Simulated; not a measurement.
# Cr2O4, PBE +U: a self-consistent calculation at fixed positions

Program: an electronic-structure code (development build), plane waves with its own PAW datasets. The cell is a known structure type with other elements put in, at an estimated volume. It was generated, and needn't be a real material.

## Input

Lengths are in Å, energies in eV and positions fractional. Keys for the starting density, mixing and convergence are left out.

```yaml
crystal:
  lattice:
    - [4.40511941, 0.0, 0.0]
    - [0.0, 4.40511941, 0.0]
    - [0.0, 0.0, 2.89571263]
  atoms:
    - { symbol: Cr, position: [0.0, 0.0, 0.0], spin: 2.0 }
    - { symbol: Cr, position: [0.5, 0.5, 0.5], spin: 2.0 }
    - { symbol: O, position: [0.304, 0.304, 0.0] }
    - { symbol: O, position: [0.696, 0.696, 0.0] }
    - { symbol: O, position: [0.804, 0.196, 0.5] }
    - { symbol: O, position: [0.196, 0.804, 0.5] }
kpoints:
  mp_grid: { grid: [4, 4, 6], shift: [0.0, 0.0, 0.0] }
magnetization:
  spin_polarized: true
scf:
  occupations: { method: fermi_dirac, width: 0.0122 }
hamiltonian:
  pseudopotentials: { kind: paw }
  xc: pbe
  hubbard:
    projectors: all-electron-ortho-atomic
    sites: [{ species: Cr, l: d, u_eff: 6.62 }]
basis:
  ecutwfc: 420
```

## Result

- Free energy: -9016.4662 eV per cell, -1502.7444 eV per atom (its zero depends on the PAW datasets)
- Energy extrapolated to zero smearing: -9016.4655 eV per cell
- Valence electrons: 52
- k-points at the start of the run: 24
- Spin: collinear
- Total spin moment of the cell: about 4.0 μB

Electrons near each atom are the smooth valence density's integral over a sphere (radii in Å: Cr 1.40, O 0.95). The spheres may overlap, only waves up to 11 Å⁻¹ are summed, and the values aren't ionic charges. The spin moments are the program's own, from other spheres that don't overlap.

| Atom | Electrons | Spin moment, μB |
|---|---|---|
| Cr 1 | 14.83 | 2.20 |
| Cr 2 | 14.83 | 2.20 |
| O 3 | 5.77 | -0.35 |
| O 4 | 5.77 | -0.35 |
| O 5 | 5.77 | -0.35 |
| O 6 | 5.77 | -0.35 |

Long-wave Fourier components of the smooth valence density, as its integral over the cell times exp(-iG·r), in electrons:

| h k l | d, Å | Re | Im |
|---|---|---|---|
| 1 1 0 | 3.115 | 20.9 | 0.00 |
| 1 -1 0 | 3.115 | 20.9 | 0.00 |
| 0 1 1 | 2.420 | 10.7 | 0.00 |
| 0 1 -1 | 2.420 | 10.7 | 0.00 |
| 1 0 1 | 2.420 | 10.7 | 0.00 |
| 1 0 -1 | 2.420 | 10.7 | 0.00 |
| 0 2 0 | 2.203 | 3.89 | 0.00 |
| 2 0 0 | 2.203 | 3.89 | 0.00 |
| 1 1 1 | 2.121 | -11.6 | 0.00 |
| 1 1 -1 | 2.121 | -11.6 | 0.00 |
| 1 -1 1 | 2.121 | 11.6 | 0.00 |
| 1 -1 -1 | 2.121 | 11.6 | 0.00 |
| 1 2 0 | 1.970 | 7.07 | 0.00 |
| 1 -2 0 | 1.970 | -7.07 | 0.00 |

This state isn't known to be the ground state.
